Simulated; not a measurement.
# K2SeCl6, r2SCAN: a self-consistent calculation at fixed positions

Program: an electronic-structure code (development build), plane waves with its own PAW datasets. The cell is a known structure type with other elements put in, at an estimated volume. It was generated, and needn't be a real material.

## Input

Lengths are in Å, energies in eV and positions fractional. Keys for the starting density, mixing and convergence are left out.

```yaml
crystal:
  lattice:
    - [0.0, 5.033143, 5.033143]
    - [5.033143, 0.0, 5.033143]
    - [5.033143, 5.033143, 0.0]
  atoms:
    - { symbol: K, position: [0.25, 0.25, 0.25] }
    - { symbol: K, position: [0.75, 0.75, 0.75] }
    - { symbol: Se, position: [0.0, 0.0, 0.0] }
    - { symbol: Cl, position: [0.755, 0.245, 0.245] }
    - { symbol: Cl, position: [0.245, 0.755, 0.245] }
    - { symbol: Cl, position: [0.245, 0.755, 0.755] }
    - { symbol: Cl, position: [0.755, 0.245, 0.755] }
    - { symbol: Cl, position: [0.245, 0.245, 0.755] }
    - { symbol: Cl, position: [0.755, 0.755, 0.245] }
kpoints:
  mp_grid: { grid: [3, 3, 3], shift: [0.0, 0.0, 0.0] }
magnetization:
  spin_polarized: false
scf:
  occupations: { method: fermi_dirac }
  lower_state_search: "off"
hamiltonian:
  pseudopotentials: { kind: paw }
  xc: r2scan
basis:
  ecutwfc: 500
```

## Result

- Free energy: -15075.7021 eV per cell, -1675.0780 eV per atom (its zero depends on the PAW datasets)
- Energy extrapolated to zero smearing: -15075.7021 eV per cell
- Valence electrons: 76
- k-points at the start of the run: 4
- Spin: not polarised

Electrons near each atom are the smooth valence density's integral over a sphere (radii in Å: K 1.40, Se 1.40, Cl 1.28). The spheres may overlap, only waves up to 11 Å⁻¹ are summed, and the values aren't ionic charges.

| Atom | Electrons |
|---|---|
| K 1 | 7.77 |
| K 2 | 7.77 |
| Se 3 | 14.68 |
| Cl 4 | 6.16 |
| Cl 5 | 6.16 |
| Cl 6 | 6.16 |
| Cl 7 | 6.16 |
| Cl 8 | 6.16 |
| Cl 9 | 6.16 |

Long-wave Fourier components of the smooth valence density, as its integral over the cell times exp(-iG·r), in electrons:

| h k l | d, Å | Re | Im |
|---|---|---|---|
| 0 1 0 | 5.812 | 15.0 | 0.00 |
| 1 0 0 | 5.812 | 15.0 | 0.00 |
| 1 1 1 | 5.812 | 15.0 | 0.00 |
| 0 0 1 | 5.812 | 15.0 | 0.00 |
| 0 1 1 | 5.033 | 10.5 | 0.00 |
| 1 0 1 | 5.033 | 10.5 | 0.00 |
| 1 1 0 | 5.033 | 10.5 | 0.00 |
| 1 -1 0 | 3.559 | 14.4 | 0.00 |
| 0 1 -1 | 3.559 | 14.4 | 0.00 |
| 1 0 -1 | 3.559 | 14.4 | 0.00 |
| 1 1 2 | 3.559 | 14.4 | 0.00 |
| 1 2 1 | 3.559 | 14.4 | 0.00 |
| 2 1 1 | 3.559 | 14.4 | 0.00 |
| 0 2 1 | 3.035 | 10.5 | 0.00 |

This state isn't known to be the ground state.
